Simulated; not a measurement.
# Tm2Pt2, PBE: a self-consistent calculation at fixed positions

Program: an electronic-structure code (development build), plane waves with its own PAW datasets. The cell is a known structure type with other elements put in, at an estimated volume. It was generated, and needn't be a real material.

## Input

Lengths are in Å, energies in eV and positions fractional. Keys for the starting density, mixing and convergence are left out.

```yaml
crystal:
  lattice:
    - [3.693363, 0.0, 0.0]
    - [1.846681, -5.381957, 0.0]
    - [0.0, 0.0, -4.379572]
  atoms:
    - { symbol: Tm, position: [0.138, 0.724, 0.75] }
    - { symbol: Tm, position: [0.862, 0.276, 0.25] }
    - { symbol: Pt, position: [0.4111, 0.1778, 0.75] }
    - { symbol: Pt, position: [0.5889, 0.8222, 0.25] }
kpoints:
  mp_grid: { grid: [5, 4, 4], shift: [0.5, 0.5, 0.5] }
magnetization:
  spin_polarized: false
scf:
  occupations: { method: fermi_dirac }
  lower_state_search: "off"
hamiltonian:
  pseudopotentials: { kind: paw }
  xc: pbe
basis:
  ecutwfc: 420
```

## Result

- Free energy: -50873.1137 eV per cell, -12718.2784 eV per atom (its zero depends on the PAW datasets)
- Energy extrapolated to zero smearing: -50872.7122 eV per cell
- Valence electrons: 82
- k-points at the start of the run: 20
- Spin: not polarised

Electrons near each atom are the smooth valence density's integral over a sphere (radii in Å: Tm 1.40, Pt 1.40). The spheres may overlap, only waves up to 11 Å⁻¹ are summed, and the values aren't ionic charges.

| Atom | Electrons |
|---|---|
| Tm 1 | 20.96 |
| Tm 2 | 20.96 |
| Pt 3 | 17.02 |
| Pt 4 | 17.02 |

Long-wave Fourier components of the smooth valence density, as the integral over the cell of the density times exp(-iG·r), in electrons:

| h k l | d, Å | Re | Im |
|---|---|---|---|
| 0 1 0 | 5.382 | 6.90 | 0.00 |
| 1 0 0 | 3.493 | 1.16 | 0.00 |
| 1 1 0 | 3.493 | 1.16 | 0.00 |
| 0 1 1 | 3.397 | -11.4 | 0.00 |
| 0 1 -1 | 3.397 | 11.4 | 0.00 |
| 1 0 1 | 2.731 | 33.2 | 0.00 |
| 1 0 -1 | 2.731 | -33.2 | 0.00 |
| 1 1 1 | 2.731 | -33.2 | 0.00 |
| 1 1 -1 | 2.731 | 33.2 | 0.00 |
| 0 2 0 | 2.691 | -40.1 | 0.00 |
| 1 2 0 | 2.574 | -22.5 | 0.00 |
| 1 -1 0 | 2.574 | -22.5 | 0.00 |
| 0 2 1 | 2.293 | 20.9 | 0.00 |
| 0 2 -1 | 2.293 | -20.9 | 0.00 |

This state isn't known to be the ground state. Spin polarisation was switched off, and a magnetic state may lie much lower.
